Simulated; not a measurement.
# In2F5O, r2SCAN: a self-consistent calculation at fixed positions

Program: an electronic-structure code (development build), plane waves with its own PAW datasets. The cell is a crystal's, with a point defect. It was generated, and needn't be a real material.

## Input

Lengths are in Å, energies in eV and positions fractional. Keys for the starting density, mixing and convergence are left out.

```yaml
crystal:
  lattice:
    - [5.283079, -0.013746, -0.017423]
    - [-2.653444, 4.539957, -0.035976]
    - [-2.660941, 1.472193, 4.638782]
  atoms:
    - { symbol: In, position: [3.6e-05, 0.963887, 0.013345] }
    - { symbol: In, position: [0.513076, 0.558686, 0.529691] }
    - { symbol: F, position: [0.86732, 0.757395, 0.737342] }
    - { symbol: O, position: [0.181971, 0.331346, 0.740198] }
    - { symbol: F, position: [0.70847, 0.172498, 0.833922] }
    - { symbol: F, position: [0.160672, 0.239071, 0.296052] }
    - { symbol: F, position: [0.795691, 0.665219, 0.256512] }
    - { symbol: F, position: [0.295739, 0.818596, 0.20055] }
kpoints:
  mp_grid: { grid: [4, 4, 4], shift: [0.5, 0.5, 0.0] }
magnetization:
  spin_polarized: false
scf:
  occupations: { method: fermi_dirac, width: 0.1101 }
  lower_state_search: "off"
hamiltonian:
  pseudopotentials: { kind: paw }
  xc: r2scan
basis:
  ecutwfc: 500
```

## Result

- Free energy: -15836.7149 eV per cell, -1979.5894 eV per atom (its zero depends on the PAW datasets)
- Energy extrapolated to zero smearing: -15836.5954 eV per cell
- Valence electrons: 67
- k-points at the start of the run: 32
- Spin: not polarised

Electrons near each atom are the smooth valence density's integral over a sphere (radii in Å: In 1.40, F 0.96, O 0.95). The spheres may overlap, only waves up to 11 Å⁻¹ are summed, and the values aren't ionic charges.

| Atom | Electrons |
|---|---|
| In 1 | 13.21 |
| In 2 | 12.23 |
| F 3 | 6.97 |
| O 4 | 5.56 |
| F 5 | 6.77 |
| F 6 | 6.72 |
| F 7 | 6.86 |
| F 8 | 6.97 |

Long-wave Fourier components of the smooth valence density, as its integral over the cell times exp(-iG·r), in electrons:

| h k l | d, Å | Re | Im |
|---|---|---|---|
| 0 0 1 | 4.644 | 2.44 | -0.38 |
| 1 -1 -1 | 4.341 | -2.32 | -4.67 |
| 0 1 0 | 4.335 | 0.92 | 6.36 |
| 1 0 0 | 4.309 | 8.27 | 1.35 |
| 1 0 -1 | 3.839 | 24.4 | 2.44 |
| 1 -1 0 | 3.831 | 22.3 | -0.36 |
| 0 1 1 | 3.765 | 26.1 | -2.48 |
| 0 1 -1 | 2.788 | 9.15 | 0.56 |
| 1 -1 -2 | 2.766 | 7.99 | 5.19 |
| 1 0 1 | 2.746 | 2.78 | 0.92 |
| 2 -1 -1 | 2.642 | 1.92 | 1.57 |
| 1 -2 -1 | 2.629 | -4.84 | 1.31 |
| 1 1 0 | 2.617 | 3.44 | -1.57 |
| 1 0 -2 | 2.394 | -1.57 | -1.19 |

This state isn't known to be the ground state.
